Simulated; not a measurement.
# Sr4P4, r2SCAN: a self-consistent calculation at fixed positions

Program: an electronic-structure code (development build), plane waves with its own PAW datasets. The cell is a known structure type with other elements put in, at an estimated volume. It was generated, and needn't be a real material.

## Input

Lengths are in Å, energies in eV and positions fractional. Keys for the starting density, mixing and convergence are left out.

```yaml
crystal:
  lattice:
    - [4.093472, 0.0, 0.0]
    - [-2.046736, 3.545054, 0.0]
    - [0.0, 0.0, 13.691517]
  atoms:
    - { symbol: Sr, position: [0.33333, 0.66667, 0.125] }
    - { symbol: Sr, position: [0.66666, 0.33333, 0.625] }
    - { symbol: Sr, position: [0.33333, 0.66667, 0.375] }
    - { symbol: Sr, position: [0.66667, 0.33334, 0.875] }
    - { symbol: P, position: [0.0, 0.0, 0.0] }
    - { symbol: P, position: [0.0, 0.0, 0.5] }
    - { symbol: P, position: [0.66667, 0.33333, 0.25] }
    - { symbol: P, position: [0.33334, 0.66667, 0.75] }
kpoints:
  mp_grid: { grid: [5, 5, 2], shift: [0.0, 0.0, 0.5] }
magnetization:
  spin_polarized: false
scf:
  occupations: { method: fermi_dirac, width: 0.1259 }
  lower_state_search: "off"
hamiltonian:
  pseudopotentials: { kind: paw }
  xc: r2scan
basis:
  ecutwfc: 500
```

## Result

- Free energy: -17262.0330 eV per cell, -2157.7541 eV per atom (its zero depends on the PAW datasets)
- Energy extrapolated to zero smearing: -17261.7953 eV per cell
- Valence electrons: 60
- k-points at the start of the run: 5
- Spin: not polarised

Electrons near each atom are the smooth valence density's integral over a sphere (radii in Å: Sr 1.40, P 1.39). The spheres may overlap, only waves up to 11 Å⁻¹ are summed, and the values aren't ionic charges.

| Atom | Electrons |
|---|---|
| Sr 1 | 8.19 |
| Sr 2 | 8.19 |
| Sr 3 | 8.19 |
| Sr 4 | 8.19 |
| P 5 | 4.45 |
| P 6 | 4.45 |
| P 7 | 4.45 |
| P 8 | 4.45 |

Long-wave Fourier components of the smooth valence density, as the integral over the cell of the density times exp(-iG·r), in electrons:

| h k l | d, Å | Re | Im |
|---|---|---|---|
| 0 1 0 | 3.545 | -8.58 | 0.00 |
| 1 0 0 | 3.545 | -8.58 | 0.00 |
| 1 -1 0 | 3.545 | -8.58 | 0.00 |
| 0 1 1 | 3.432 | 9.05 | 0.00 |
| 0 1 -1 | 3.432 | -9.05 | 0.00 |
| 1 0 1 | 3.432 | -9.05 | 0.00 |
| 1 0 -1 | 3.432 | 9.05 | 0.00 |
| 1 -1 1 | 3.432 | 9.05 | 0.00 |
| 1 -1 -1 | 3.432 | -9.05 | 0.00 |
| 0 0 4 | 3.423 | -12.0 | 0.00 |
| 0 1 2 | 3.148 | 6.02 | 0.00 |
| 0 1 -2 | 3.148 | 6.02 | 0.00 |
| 1 0 2 | 3.148 | 6.02 | 0.00 |
| 1 0 -2 | 3.148 | 6.02 | 0.00 |

This state isn't known to be the ground state.
